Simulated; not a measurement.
# Sn2Lu2Au2, a composed functional: a self-consistent calculation at fixed positions

Program: an electronic-structure code (development build), plane waves with its own PAW datasets. The cell is a known structure type with other elements put in, then strained and with its atoms displaced. It was generated, and needn't be a real material.

## Input

Lengths are in Å, energies in eV and positions fractional. Keys for the starting density, mixing and convergence are left out.

```yaml
crystal:
  lattice:
    - [4.465096, 0.018959, -0.080179]
    - [-2.216129, 4.004711, 0.142493]
    - [-0.130298, 0.192157, 7.541988]
  atoms:
    - { symbol: Sn, position: [0.385304, 0.659072, 0.313915] }
    - { symbol: Sn, position: [0.719212, 0.390169, 0.760437] }
    - { symbol: Lu, position: [0.0248, 0.00748, 0.001194] }
    - { symbol: Lu, position: [0.919266, 0.959789, 0.490305] }
    - { symbol: Au, position: [0.359983, 0.724403, 0.701125] }
    - { symbol: Au, position: [0.724998, 0.371452, 0.184881] }
kpoints:
  mp_grid: { grid: [5, 5, 3], shift: [0.5, 0.5, 0.0] }
magnetization:
  spin_polarized: false
scf:
  occupations: { method: fermi_dirac }
  lower_state_search: "off"
hamiltonian:
  pseudopotentials: { kind: paw }
  xc: { exchange: r2scan, correlation: pbe }
basis:
  ecutwfc: 500
```

## Result

- Free energy: -67885.5453 eV per cell, -11314.2575 eV per atom (its zero depends on the PAW datasets)
- Energy extrapolated to zero smearing: -67885.5276 eV per cell
- Valence electrons: 116
- k-points at the start of the run: 38
- Spin: not polarised

Electrons near each atom are the smooth valence density's integral over a sphere (radii in Å: Sn 1.40, Lu 1.40, Au 1.40). The spheres may overlap, only waves up to 11 Å⁻¹ are summed, and the values aren't ionic charges.

| Atom | Electrons |
|---|---|
| Sn 1 | 12.56 |
| Sn 2 | 12.49 |
| Lu 3 | 22.74 |
| Lu 4 | 23.04 |
| Au 5 | 18.10 |
| Au 6 | 17.99 |

Long-wave Fourier components of the smooth valence density, as the integral over the cell of the density times exp(-iG·r), in electrons:

| h k l | d, Å | Re | Im |
|---|---|---|---|
| 0 0 1 | 7.531 | -2.42 | -0.01 |
| 0 1 0 | 4.010 | 13.3 | 9.95 |
| 1 0 0 | 3.916 | 15.7 | 12.8 |
| 1 -1 0 | 3.884 | 14.1 | 3.30 |
| 0 0 2 | 3.765 | 1.17 | -7.80 |
| 0 1 1 | 3.617 | -9.15 | -14.4 |
| 1 -1 -1 | 3.533 | 2.50 | -12.8 |
| 1 0 -1 | 3.483 | -1.12 | 1.98 |
| 0 1 -1 | 3.467 | 6.89 | -19.3 |
| 1 0 1 | 3.466 | 14.1 | -3.33 |
| 1 -1 1 | 3.376 | -2.19 | -22.9 |
| 0 1 2 | 2.818 | 43.7 | 4.72 |
| 1 -1 -2 | 2.782 | 53.6 | -6.38 |
| 1 0 -2 | 2.723 | 37.3 | -1.33 |

This state isn't known to be the ground state.
